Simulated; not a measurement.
# N, a composed functional: a self-consistent calculation at fixed positions

Program: an electronic-structure code (development build), plane waves with its own PAW datasets. The system is an isolated atom, molecule or cluster in a periodic box.

## Input

Lengths are in Å, energies in eV and positions fractional. Keys for the starting density, mixing and convergence are left out.

```yaml
crystal:
  lattice:
    - [9.181404, 0.0, 0.0]
    - [0.0, 11.685635, 0.0]
    - [0.0, 0.0, 11.06541]
  atoms:
    - { symbol: "N", position: [0.006032, 0.731112, 0.822955] }
kpoints:
  mp_grid: { grid: [1, 1, 1], shift: [0.0, 0.0, 0.0] }
magnetization:
  spin_polarized: false
scf:
  occupations: { method: methfessel_paxton, width: 0.0278 }
  lower_state_search: "off"
hamiltonian:
  pseudopotentials: { kind: paw }
  xc:
    exchange: { pbe: { weight: 1.0, kappa: 0.749, mu: 0.2351 } }
    correlation: lda
basis:
  ecutwfc: 420
```

## Result

- Free energy: -383.3704 eV per cell, -383.3704 eV per atom (its zero depends on the PAW datasets)
- Energy extrapolated to zero smearing: -383.3646 eV per cell
- Valence electrons: 5
- k-points at the start of the run: 1
- Spin: not polarised

Electrons near each atom are the smooth valence density's integral over a sphere (radii in Å: N 1.02). The spheres may overlap, only waves up to 11 Å⁻¹ are summed, and the values aren't ionic charges.

| Atom | Electrons |
|---|---|
| N 1 | 3.99 |

Long-wave Fourier components of the smooth valence density, as its integral over the cell times exp(-iG·r), in electrons:

| h k l | d, Å | Re | Im |
|---|---|---|---|
| 0 1 0 | 11.686 | -0.57 | 4.80 |
| 0 0 1 | 11.065 | 2.13 | 4.31 |
| 1 0 0 | 9.181 | 4.72 | -0.18 |
| 0 1 1 | 8.035 | -4.39 | 1.55 |
| 0 1 -1 | 8.035 | 3.90 | 2.54 |
| 1 1 0 | 7.220 | -0.37 | 4.56 |
| 1 -1 0 | 7.220 | -0.71 | -4.52 |
| 1 0 1 | 7.066 | 2.17 | 4.01 |
| 1 0 -1 | 7.066 | 1.86 | -4.16 |
| 1 1 1 | 6.046 | -4.10 | 1.62 |
| 1 1 -1 | 6.046 | 3.78 | 2.26 |
| 1 -1 1 | 6.046 | 3.60 | -2.54 |
| 1 -1 -1 | 6.046 | -4.21 | -1.31 |
| 0 2 0 | 5.843 | -4.25 | -1.03 |

This state isn't known to be the ground state.
